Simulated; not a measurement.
# W2Mn2O8, a composed functional: a self-consistent calculation at fixed positions

Program: an electronic-structure code (development build), plane waves with its own PAW datasets. The cell is a known structure type with other elements put in, at an estimated volume. It was generated, and needn't be a real material.

## Input

Lengths are in Å, energies in eV and positions fractional. Keys for the starting density, mixing and convergence are left out.

```yaml
crystal:
  lattice:
    - [4.72446133, 0.0, 0.0]
    - [0.0, 5.76083422, 0.0]
    - [-0.05328183, 0.0, 4.96358995]
  atoms:
    - { symbol: W, position: [0.0, 0.18258, 0.25] }
    - { symbol: W, position: [0.0, 0.81742, 0.75] }
    - { symbol: Mn, position: [0.5, 0.684, 0.25] }
    - { symbol: Mn, position: [0.5, 0.316, 0.75] }
    - { symbol: O, position: [0.2169, 0.1051, 0.9363] }
    - { symbol: O, position: [0.7831, 0.1051, 0.5637] }
    - { symbol: O, position: [0.7831, 0.8949, 0.0637] }
    - { symbol: O, position: [0.2169, 0.8949, 0.4363] }
    - { symbol: O, position: [0.2565, 0.3777, 0.3996] }
    - { symbol: O, position: [0.7435, 0.3777, 0.1004] }
    - { symbol: O, position: [0.7435, 0.6223, 0.6004] }
    - { symbol: O, position: [0.2565, 0.6223, 0.8996] }
kpoints:
  mp_grid: { grid: [4, 3, 4], shift: [0.0, 0.0, 0.5] }
magnetization:
  spin_polarized: false
scf:
  occupations: { method: fermi_dirac, width: 0.1314 }
  lower_state_search: "off"
hamiltonian:
  pseudopotentials: { kind: paw }
  xc:
    exchange: { pbe: { weight: 1.0, kappa: 0.708, mu: 0.2223 } }
    correlation: pbe
basis:
  ecutwfc: 420
```

## Result

- Free energy: -33105.0912 eV per cell, -2758.7576 eV per atom (its zero depends on the PAW datasets)
- Energy extrapolated to zero smearing: -33104.7108 eV per cell
- Valence electrons: 106
- k-points at the start of the run: 16
- Spin: not polarised

Electrons near each atom are the smooth valence density's integral over a sphere (radii in Å: W 1.40, Mn 1.40, O 0.95). The spheres may overlap, only waves up to 11 Å⁻¹ are summed, and the values aren't ionic charges.

| Atom | Electrons |
|---|---|
| W 1 | 13.51 |
| W 2 | 13.51 |
| Mn 3 | 14.44 |
| Mn 4 | 14.44 |
| O 5 | 5.76 |
| O 6 | 5.76 |
| O 7 | 5.76 |
| O 8 | 5.76 |
| O 9 | 5.75 |
| O 10 | 5.75 |
| O 11 | 5.75 |
| O 12 | 5.75 |

Long-wave Fourier components of the smooth valence density, as its integral over the cell times exp(-iG·r), in electrons:

| h k l | d, Å | Re | Im |
|---|---|---|---|
| 0 1 0 | 5.761 | 0.19 | 0.00 |
| 1 0 0 | 4.724 | -1.15 | 0.00 |
| 0 1 1 | 3.760 | 1.75 | 0.00 |
| 0 1 -1 | 3.760 | -1.75 | 0.00 |
| 1 1 0 | 3.653 | 19.9 | 0.00 |
| 1 -1 0 | 3.653 | 19.9 | 0.00 |
| 1 1 -1 | 2.954 | 30.4 | 0.00 |
| 1 -1 -1 | 2.954 | -30.4 | 0.00 |
| 1 1 1 | 2.930 | -30.0 | 0.00 |
| 1 -1 1 | 2.930 | 30.0 | 0.00 |
| 0 2 0 | 2.880 | -17.9 | 0.00 |
| 0 2 1 | 2.491 | -7.03 | 0.00 |
| 0 2 -1 | 2.491 | 7.03 | 0.00 |
| 0 0 2 | 2.482 | -14.1 | 0.00 |

This state isn't known to be the ground state.
